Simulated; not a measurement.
# HoPbFe2O5, r2SCAN: a self-consistent calculation at fixed positions

Program: an electronic-structure code (development build), plane waves with its own PAW datasets. The cell is a known structure type with other elements put in, at an estimated volume. It was generated, and needn't be a real material.

## Input

Lengths are in Å, energies in eV and positions fractional. Keys for the starting density, mixing and convergence are left out.

```yaml
crystal:
  lattice:
    - [3.922192, 0.0, 0.0]
    - [0.0, 3.917615, 0.0]
    - [0.0, 0.0, 7.555889]
  atoms:
    - { symbol: Ho, position: [0.0, 0.0, 0.5] }
    - { symbol: Pb, position: [0.0, 0.0, 0.0] }
    - { symbol: Fe, position: [0.5, 0.5, 0.2634] }
    - { symbol: Fe, position: [0.5, 0.5, 0.7366] }
    - { symbol: O, position: [0.5, 0.5, 0.0] }
    - { symbol: O, position: [0.5, 0.0, 0.3153] }
    - { symbol: O, position: [0.5, 0.0, 0.6847] }
    - { symbol: O, position: [0.0, 0.5, 0.3121] }
    - { symbol: O, position: [0.0, 0.5, 0.6879] }
kpoints:
  mp_grid: { grid: [5, 5, 3], shift: [0.0, 0.5, 0.5] }
magnetization:
  spin_polarized: false
scf:
  occupations: { method: fermi_dirac }
  lower_state_search: standard
hamiltonian:
  pseudopotentials: { kind: paw }
  xc: r2scan
basis:
  ecutwfc: 500
```

## Result

- Free energy: -35064.4780 eV per cell, -3896.0531 eV per atom (its zero depends on the PAW datasets)
- Energy extrapolated to zero smearing: -35064.1822 eV per cell
- Valence electrons: 97
- k-points at the start of the run: 18
- Spin: not polarised

Electrons near each atom are the smooth valence density's integral over a sphere (radii in Å: Ho 1.40, Pb 1.40, Fe 1.40, O 0.95). The spheres may overlap, only waves up to 11 Å⁻¹ are summed, and the values aren't ionic charges.

| Atom | Electrons |
|---|---|
| Ho 1 | 18.88 |
| Pb 2 | 11.68 |
| Fe 3 | 16.03 |
| Fe 4 | 16.03 |
| O 5 | 5.60 |
| O 6 | 5.68 |
| O 7 | 5.68 |
| O 8 | 5.68 |
| O 9 | 5.68 |

Long-wave Fourier components of the smooth valence density, as its integral over the cell times exp(-iG·r), in electrons:

| h k l | d, Å | Re | Im |
|---|---|---|---|
| 0 0 1 | 7.556 | -12.6 | 0.00 |
| 1 0 0 | 3.922 | -5.72 | 0.00 |
| 0 1 0 | 3.918 | -5.74 | 0.00 |
| 0 0 2 | 3.778 | -9.56 | 0.00 |
| 1 0 1 | 3.481 | -9.06 | 0.00 |
| 1 0 -1 | 3.481 | -9.06 | 0.00 |
| 0 1 1 | 3.478 | -9.42 | 0.00 |
| 0 1 -1 | 3.478 | -9.42 | 0.00 |
| 1 1 0 | 2.772 | 28.3 | 0.00 |
| 1 -1 0 | 2.772 | 28.3 | 0.00 |
| 1 0 2 | 2.721 | 36.0 | 0.00 |
| 1 0 -2 | 2.721 | 36.0 | 0.00 |
| 0 1 2 | 2.719 | 36.5 | 0.00 |
| 0 1 -2 | 2.719 | 36.5 | 0.00 |

This state isn't known to be the ground state.
